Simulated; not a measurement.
# Cs2NaVCl6, PBE with on-site exact exchange: a self-consistent calculation at fixed positions

Program: an electronic-structure code (development build), plane waves with its own PAW datasets. The cell is strained, with displaced atoms. It was generated, and needn't be a real material.

## Input

Lengths are in Å, energies in eV and positions fractional. Keys for the starting density, mixing and convergence are left out.

```yaml
crystal:
  lattice:
    - [0.039768, 5.555181, 5.435789]
    - [5.397228, -0.029867, 5.505424]
    - [5.055462, 5.283049, 0.3119]
  atoms:
    - { symbol: Cs, position: [0.199751, 0.258813, 0.23342] }
    - { symbol: Cs, position: [0.740647, 0.715302, 0.775368] }
    - { symbol: Na, position: [0.445582, 0.531747, 0.488017] }
    - { symbol: V, position: [0.018915, 0.002424, 0.939981] }
    - { symbol: Cl, position: [0.230685, 0.766924, 0.73211] }
    - { symbol: Cl, position: [0.859565, 0.234033, 0.696349] }
    - { symbol: Cl, position: [0.717042, 0.237542, 0.260517] }
    - { symbol: Cl, position: [0.207194, 0.791878, 0.224412] }
    - { symbol: Cl, position: [0.748347, 0.748108, 0.263726] }
    - { symbol: Cl, position: [0.160008, 0.249215, 0.781885] }
kpoints:
  mp_grid: { grid: [3, 3, 3], shift: [0.0, 0.0, 0.0] }
magnetization:
  spin_polarized: true
scf:
  occupations: { method: gaussian, width: 0.056 }
hamiltonian:
  pseudopotentials: { kind: paw }
  xc: pbe
  hubbard:
    projectors: all-electron-ortho-atomic
    sites: [{ species: V, l: d, exx: { coeff: 0.3 } }]
basis:
  ecutwfc: 420
```

## Result

- Free energy: -22227.9777 eV per cell, -2222.7978 eV per atom (its zero depends on the PAW datasets)
- Energy extrapolated to zero smearing: -22227.9777 eV per cell
- Valence electrons: 82
- k-points at the start of the run: 14
- Spin: collinear
- Total spin moment of the cell: about 2.0 μB

Electrons near each atom are the smooth valence density's integral over a sphere (radii in Å: Cs 1.40, Na 1.40, V 1.40, Cl 1.28). The spheres may overlap, only waves up to 11 Å⁻¹ are summed, and the values aren't ionic charges. The spin moments are the program's own, from other spheres that don't overlap.

| Atom | Electrons | Spin moment, μB |
|---|---|---|
| Cs 1 | 6.71 | 0.00 |
| Cs 2 | 6.68 | 0.00 |
| Na 3 | 8.27 | 0.00 |
| V 4 | 12.03 | 1.62 |
| Cl 5 | 6.29 | 0.00 |
| Cl 6 | 6.35 | 0.00 |
| Cl 7 | 6.20 | -0.01 |
| Cl 8 | 6.23 | -0.01 |
| Cl 9 | 6.20 | -0.01 |
| Cl 10 | 6.36 | 0.00 |

Eigenvalues of the Hubbard occupation matrices (spin up; spin down):

- V 4 3d: 0.11 0.21 0.29 0.99 0.99; 0.06 0.07 0.10 0.17 0.23

Long-wave Fourier components of the smooth valence density, as the integral over the cell of the density times exp(-iG·r), in electrons:

| h k l | d, Å | Re | Im |
|---|---|---|---|
| 0 1 0 | 6.309 | 4.80 | 1.13 |
| 1 1 1 | 6.256 | 7.09 | 0.88 |
| 1 0 0 | 6.184 | 13.3 | -3.87 |
| 0 0 1 | 5.780 | 2.55 | 2.72 |
| 1 0 1 | 5.423 | 17.7 | 7.41 |
| 1 1 0 | 5.300 | 17.8 | -8.21 |
| 0 1 1 | 5.190 | 16.3 | 2.41 |
| 2 1 1 | 3.885 | 17.7 | 10.0 |
| 1 -1 0 | 3.865 | 16.2 | 5.40 |
| 1 2 1 | 3.854 | 15.8 | 0.95 |
| 0 1 -1 | 3.702 | 14.9 | -3.49 |
| 1 1 2 | 3.643 | 13.4 | 5.70 |
| 1 0 -1 | 3.577 | 13.2 | -8.84 |
| 2 0 1 | 3.326 | -1.71 | -1.76 |

This state isn't known to be the ground state.
